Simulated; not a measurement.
# F6PdCs2, PBEsol: a self-consistent calculation at fixed positions

Program: an electronic-structure code (development build), plane waves with its own PAW datasets. The cell matches entry 1541580 of the Crystallography Open Database, at 0.995 times its volume per atom.

## Input

Lengths are in Å, energies in eV and positions fractional. Keys for the starting density, mixing and convergence are left out.

```yaml
crystal:
  lattice:
    - [0.0, 4.491759, 4.491759]
    - [4.491759, 0.0, 4.491759]
    - [4.491759, 4.491759, 0.0]
  atoms:
    - { symbol: F, position: [0.79, 0.21, 0.21] }
    - { symbol: F, position: [0.21, 0.79, 0.21] }
    - { symbol: F, position: [0.21, 0.79, 0.79] }
    - { symbol: F, position: [0.79, 0.21, 0.79] }
    - { symbol: F, position: [0.21, 0.21, 0.79] }
    - { symbol: F, position: [0.79, 0.79, 0.21] }
    - { symbol: Pd, position: [0.0, 0.0, 0.0] }
    - { symbol: Cs, position: [0.25, 0.25, 0.25] }
    - { symbol: Cs, position: [0.75, 0.75, 0.75] }
kpoints:
  mp_grid: { grid: [4, 4, 4], shift: [0.0, 0.0, 0.0] }
magnetization:
  spin_polarized: false
scf:
  occupations: { method: fermi_dirac, width: 0.0358 }
  lower_state_search: "off"
hamiltonian:
  pseudopotentials: { kind: paw }
  xc: pbesol
basis:
  ecutwfc: 420
```

## Result

- Free energy: -22883.5077 eV per cell, -2542.6120 eV per atom (its zero depends on the PAW datasets)
- Energy extrapolated to zero smearing: -22883.5077 eV per cell
- Valence electrons: 78
- k-points at the start of the run: 8
- Spin: not polarised

Electrons near each atom are the smooth valence density's integral over a sphere (radii in Å: F 0.96, Pd 1.40, Cs 1.40). The spheres may overlap, only waves up to 11 Å⁻¹ are summed, and the values aren't ionic charges.

| Atom | Electrons |
|---|---|
| F 1 | 6.69 |
| F 2 | 6.69 |
| F 3 | 6.69 |
| F 4 | 6.69 |
| F 5 | 6.69 |
| F 6 | 6.69 |
| Pd 7 | 18.51 |
| Cs 8 | 6.69 |
| Cs 9 | 6.69 |

Long-wave Fourier components of the smooth valence density, as its integral over the cell times exp(-iG·r), in electrons:

| h k l | d, Å | Re | Im |
|---|---|---|---|
| 0 0 1 | 5.187 | 24.7 | 0.00 |
| 0 1 0 | 5.187 | 24.7 | 0.00 |
| 1 0 0 | 5.187 | 24.7 | 0.00 |
| 1 1 1 | 5.187 | 24.7 | 0.00 |
| 0 1 1 | 4.492 | 17.8 | 0.00 |
| 1 0 1 | 4.492 | 17.8 | 0.00 |
| 1 1 0 | 4.492 | 17.8 | 0.00 |
| 0 1 -1 | 3.176 | 10.0 | 0.00 |
| 1 0 -1 | 3.176 | 10.0 | 0.00 |
| 1 1 2 | 3.176 | 10.0 | 0.00 |
| 1 -1 0 | 3.176 | 10.0 | 0.00 |
| 1 2 1 | 3.176 | 10.0 | 0.00 |
| 2 1 1 | 3.176 | 10.0 | 0.00 |
| 0 1 2 | 2.709 | 8.45 | 0.00 |

This state isn't known to be the ground state.
